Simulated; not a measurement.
# BeSe, PBE: a self-consistent calculation at fixed positions

Program: an electronic-structure code (development build), plane waves with its own PAW datasets. The cell is a known structure type with other elements put in, at an estimated volume. It was generated, and needn't be a real material.

## Input

Lengths are in Å, energies in eV and positions fractional. Keys for the starting density, mixing and convergence are left out.

```yaml
crystal:
  lattice:
    - [0.0, 2.546815, 2.546815]
    - [2.546815, 0.0, 2.546815]
    - [2.546815, 2.546815, 0.0]
  atoms:
    - { symbol: Be, position: [0.0, 0.0, 0.0] }
    - { symbol: Se, position: [0.25, 0.25, 0.25] }
kpoints:
  mp_grid: { grid: [6, 6, 6], shift: [0.0, 0.0, 0.0] }
magnetization:
  spin_polarized: false
scf:
  occupations: { method: fermi_dirac }
  lower_state_search: "off"
hamiltonian:
  pseudopotentials: { kind: paw }
  xc: pbe
basis:
  ecutwfc: 420
```

## Result

- Free energy: -5563.4128 eV per cell, -2781.7064 eV per atom (its zero depends on the PAW datasets)
- Energy extrapolated to zero smearing: -5563.4128 eV per cell
- Valence electrons: 18
- k-points at the start of the run: 16
- Spin: not polarised

Electrons near each atom are the smooth valence density's integral over a sphere (radii in Å: Be 1.31, Se 1.40). The spheres may overlap, only waves up to 11 Å⁻¹ are summed, and the values aren't ionic charges.

| Atom | Electrons |
|---|---|
| Be 1 | 2.24 |
| Se 2 | 15.28 |

Long-wave Fourier components of the smooth valence density, as its integral over the cell times exp(-iG·r), in electrons:

| h k l | d, Å | Re | Im |
|---|---|---|---|
| 0 0 1 | 2.941 | 0.54 | -10.8 |
| 0 1 0 | 2.941 | 0.54 | -10.8 |
| 1 0 0 | 2.941 | 0.54 | -10.8 |
| 1 1 1 | 2.941 | 0.54 | 10.8 |
| 0 1 1 | 2.547 | -9.38 | 0.00 |
| 1 0 1 | 2.547 | -9.38 | 0.00 |
| 1 1 0 | 2.547 | -9.38 | 0.00 |
| 0 1 -1 | 1.801 | 6.94 | 0.00 |
| 1 0 -1 | 1.801 | 6.94 | 0.00 |
| 1 1 2 | 1.801 | 6.94 | 0.00 |
| 1 2 1 | 1.801 | 6.94 | 0.00 |
| 1 -1 0 | 1.801 | 6.94 | 0.00 |
| 2 1 1 | 1.801 | 6.94 | 0.00 |
| 0 1 2 | 1.536 | -0.11 | 5.72 |

This state isn't known to be the ground state.
